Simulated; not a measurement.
# Cu2P4Ho2, PBE +U: a self-consistent calculation at fixed positions

Program: an electronic-structure code (development build), plane waves with its own PAW datasets. The cell is strained, with displaced atoms. It was generated, and needn't be a real material.

## Input

Lengths are in Å, energies in eV and positions fractional. Keys for the starting density, mixing and convergence are left out.

```yaml
crystal:
  lattice:
    - [2.643111, 2.61968, -0.008935]
    - [2.593582, -2.57045, -0.077255]
    - [0.157654, -0.124212, -9.572405]
  atoms:
    - { symbol: Cu, position: [0.266263, 0.248308, 0.510814], spin: 1.0 }
    - { symbol: Cu, position: [0.831518, 0.769586, 0.494406], spin: -1.0 }
    - { symbol: P, position: [0.285963, 0.233568, 0.991644] }
    - { symbol: P, position: [0.771351, 0.715894, 0.999991] }
    - { symbol: Ho, position: [0.251145, 0.766574, 0.782099], spin: 4.0 }
    - { symbol: Ho, position: [0.741419, 0.273214, 0.264943], spin: -4.0 }
    - { symbol: P, position: [0.25493, 0.76426, 0.337403] }
    - { symbol: P, position: [0.759939, 0.254543, 0.670514] }
kpoints:
  mp_grid: { grid: [5, 5, 2], shift: [0.0, 0.5, 0.5] }
magnetization:
  spin_polarized: true
scf:
  occupations: { method: cold, width: 0.0177 }
hamiltonian:
  pseudopotentials: { kind: paw }
  xc: pbe
  hubbard:
    projectors: atomic
    sites:
      - { species: Cu, l: d, u_eff: 3.15 }
      - { species: Ho, l: f, u_eff: 4.5 }
basis:
  ecutwfc: 420
```

## Result

- Free energy: -38915.8417 eV per cell, -4864.4802 eV per atom (its zero depends on the PAW datasets)
- Energy extrapolated to zero smearing: -38915.8417 eV per cell
- Valence electrons: 100
- k-points at the start of the run: 25
- Spin: collinear
- Total spin moment of the cell: about 0.1 μB

Electrons near each atom are the smooth valence density's integral over a sphere (radii in Å: Cu 1.40, P 1.39, Ho 1.40). The spheres may overlap, only waves up to 11 Å⁻¹ are summed, and the values aren't ionic charges. The spin moments are the program's own, from other spheres that don't overlap.

| Atom | Electrons | Spin moment, μB |
|---|---|---|
| Cu 1 | 18.94 | 0.01 |
| Cu 2 | 19.02 | 0.01 |
| P 3 | 4.52 | 0.00 |
| P 4 | 4.49 | 0.00 |
| Ho 5 | 19.02 | 3.99 |
| Ho 6 | 18.96 | -3.97 |
| P 7 | 5.01 | 0.02 |
| P 8 | 4.77 | 0.01 |

Long-wave Fourier components of the smooth valence density, as its integral over the cell times exp(-iG·r), in electrons:

| h k l | d, Å | Re | Im |
|---|---|---|---|
| 0 0 1 | 9.566 | -30.2 | 0.65 |
| 0 0 2 | 4.783 | 4.31 | 9.36 |
| 1 0 0 | 3.721 | 5.08 | -1.99 |
| 0 1 0 | 3.649 | 1.37 | -0.05 |
| 1 0 1 | 3.473 | 20.3 | -1.84 |
| 1 0 -1 | 3.463 | -32.7 | -2.82 |
| 0 1 1 | 3.458 | -24.8 | 7.63 |
| 0 1 -1 | 3.363 | 20.8 | 0.90 |
| 0 0 3 | 3.189 | -25.7 | 3.37 |
| 0 1 2 | 2.962 | -6.24 | 1.36 |
| 1 0 2 | 2.944 | 9.29 | -2.27 |
| 1 0 -2 | 2.930 | 3.20 | -2.96 |
| 0 1 -2 | 2.844 | 10.4 | 0.36 |
| 1 1 0 | 2.617 | -0.55 | 6.68 |

This state isn't known to be the ground state. An open f shell has many self-consistent states, and a run often ends in a higher one.
